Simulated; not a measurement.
# F11NaZr2Co, r2SCAN: a self-consistent calculation at fixed positions

Program: an electronic-structure code (development build), plane waves with its own PAW datasets. The cell is a known structure type with other elements put in, then strained and with its atoms displaced. It was generated, and needn't be a real material.

## Input

Lengths are in Å, energies in eV and positions fractional. Keys for the starting density, mixing and convergence are left out.

```yaml
crystal:
  lattice:
    - [7.735065, 0.033485, -0.098001]
    - [-0.62662, 5.462334, -0.028825]
    - [-2.196601, -1.860985, 5.088706]
  atoms:
    - { symbol: F, position: [0.347075, 0.73242, 0.601982] }
    - { symbol: F, position: [0.654329, 0.269453, 0.395366] }
    - { symbol: F, position: [0.008599, 0.33582, 0.339633] }
    - { symbol: F, position: [0.989803, 0.665102, 0.653227] }
    - { symbol: Na, position: [0.001444, 0.00572, 0.004741] }
    - { symbol: F, position: [0.498673, 0.497284, 0.006959] }
    - { symbol: F, position: [0.313278, 0.217511, 0.521686] }
    - { symbol: F, position: [0.688337, 0.778831, 0.48067] }
    - { symbol: Zr, position: [0.234095, 0.505077, 0.731581] }
    - { symbol: Zr, position: [0.772669, 0.49174, 0.264767] }
    - { symbol: F, position: [0.109203, 0.253602, 0.84082] }
    - { symbol: F, position: [0.88495, 0.739604, 0.158556] }
    - { symbol: F, position: [0.717047, 0.20504, 0.949886] }
    - { symbol: F, position: [0.285206, 0.792786, 0.051357] }
    - { symbol: Co, position: [0.503509, 0.006513, 0.507275] }
kpoints:
  mp_grid: { grid: [3, 4, 4], shift: [0.5, 0.0, 0.0] }
magnetization:
  spin_polarized: false
scf:
  occupations: { method: fermi_dirac }
  lower_state_search: "off"
hamiltonian:
  pseudopotentials: { kind: paw }
  xc: r2scan
basis:
  ecutwfc: 500
```

## Result

- Free energy: -23935.8562 eV per cell, -1595.7237 eV per atom (its zero depends on the PAW datasets)
- Energy extrapolated to zero smearing: -23935.7683 eV per cell
- Valence electrons: 127
- k-points at the start of the run: 26
- Spin: not polarised

Electrons near each atom are the smooth valence density's integral over a sphere (radii in Å: F 0.96, Na 1.40, Zr 1.40, Co 1.39). The spheres may overlap, only waves up to 11 Å⁻¹ are summed, and the values aren't ionic charges.

| Atom | Electrons |
|---|---|
| F 1 | 6.79 |
| F 2 | 6.78 |
| F 3 | 6.83 |
| F 4 | 6.82 |
| Na 5 | 8.40 |
| F 6 | 6.82 |
| F 7 | 6.78 |
| F 8 | 6.76 |
| Zr 9 | 10.62 |
| Zr 10 | 10.81 |
| F 11 | 6.77 |
| F 12 | 6.80 |
| F 13 | 6.79 |
| F 14 | 6.77 |
| Co 15 | 16.02 |

Long-wave Fourier components of the smooth valence density, as its integral over the cell times exp(-iG·r), in electrons:

| h k l | d, Å | Re | Im |
|---|---|---|---|
| 1 0 0 | 6.911 | -3.66 | 0.52 |
| 1 0 -1 | 5.341 | -5.61 | 0.77 |
| 0 1 0 | 5.120 | -4.01 | -1.10 |
| 0 0 1 | 5.048 | -13.2 | -0.05 |
| 1 -1 0 | 4.703 | -12.8 | -0.13 |
| 0 1 -1 | 4.458 | -4.88 | -1.28 |
| 1 1 -1 | 4.082 | 55.1 | -0.54 |
| 2 0 -1 | 3.708 | -8.94 | 0.20 |
| 1 1 0 | 3.702 | -6.90 | 0.15 |
| 1 -1 1 | 3.482 | 3.05 | 0.38 |
| 2 0 0 | 3.455 | 3.61 | 0.39 |
| 1 0 1 | 3.424 | 42.2 | -1.02 |
| 1 -1 -1 | 3.402 | 35.1 | 1.03 |
| 2 -1 0 | 3.259 | 36.0 | -0.30 |

This state isn't known to be the ground state.
